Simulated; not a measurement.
# YH2, r2SCAN: a self-consistent calculation at fixed positions

Program: an electronic-structure code (development build), plane waves with its own PAW datasets. The cell is strained, with displaced atoms. It was generated, and needn't be a real material.

## Input

Lengths are in Å, energies in eV and positions fractional. Keys for the starting density, mixing and convergence are left out.

```yaml
crystal:
  lattice:
    - [0.069595, 2.691243, 2.570079]
    - [2.598183, 0.076512, 2.563162]
    - [2.635314, 2.721457, 0.039381]
  atoms:
    - { symbol: "Y", position: [0.95822, 0.996843, 0.033993] }
    - { symbol: H, position: [0.269983, 0.233633, 0.219086] }
    - { symbol: H, position: [0.746464, 0.753721, 0.717511] }
kpoints:
  mp_grid: { grid: [6, 6, 6], shift: [0.0, 0.5, 0.0] }
magnetization:
  spin_polarized: false
scf:
  occupations: { method: fermi_dirac }
  lower_state_search: "off"
hamiltonian:
  pseudopotentials: { kind: paw }
  xc: r2scan
basis:
  ecutwfc: 500
```

## Result

- Free energy: -3893.8416 eV per cell, -1297.9472 eV per atom (its zero depends on the PAW datasets)
- Energy extrapolated to zero smearing: -3893.8309 eV per cell
- Valence electrons: 13
- k-points at the start of the run: 108
- Spin: not polarised

Electrons near each atom are the smooth valence density's integral over a sphere (radii in Å: Y 1.40, H 0.66). The spheres may overlap, only waves up to 11 Å⁻¹ are summed, and the values aren't ionic charges.

| Atom | Electrons |
|---|---|
| Y 1 | 8.90 |
| H 2 | 0.71 |
| H 3 | 0.71 |

Long-wave Fourier components of the smooth valence density, as the integral over the cell of the density times exp(-iG·r), in electrons:

| h k l | d, Å | Re | Im |
|---|---|---|---|
| 1 1 1 | 3.070 | 5.36 | 0.37 |
| 0 0 1 | 3.008 | 5.08 | -1.10 |
| 1 0 0 | 2.964 | 4.82 | 1.32 |
| 0 1 0 | 2.954 | 5.20 | 0.10 |
| 1 0 1 | 2.666 | 3.17 | 0.01 |
| 0 1 1 | 2.580 | 2.98 | -1.18 |
| 1 1 0 | 2.546 | 2.79 | 1.22 |
| 1 1 2 | 1.893 | 3.40 | -0.01 |
| 2 1 1 | 1.858 | 3.20 | 0.92 |
| 0 1 -1 | 1.826 | 3.13 | 0.40 |
| 1 2 1 | 1.823 | 3.18 | 0.40 |
| 1 -1 0 | 1.818 | 3.09 | 0.47 |
| 1 0 -1 | 1.802 | 2.83 | 0.82 |
| 2 1 2 | 1.624 | 1.60 | 0.18 |

This state isn't known to be the ground state.
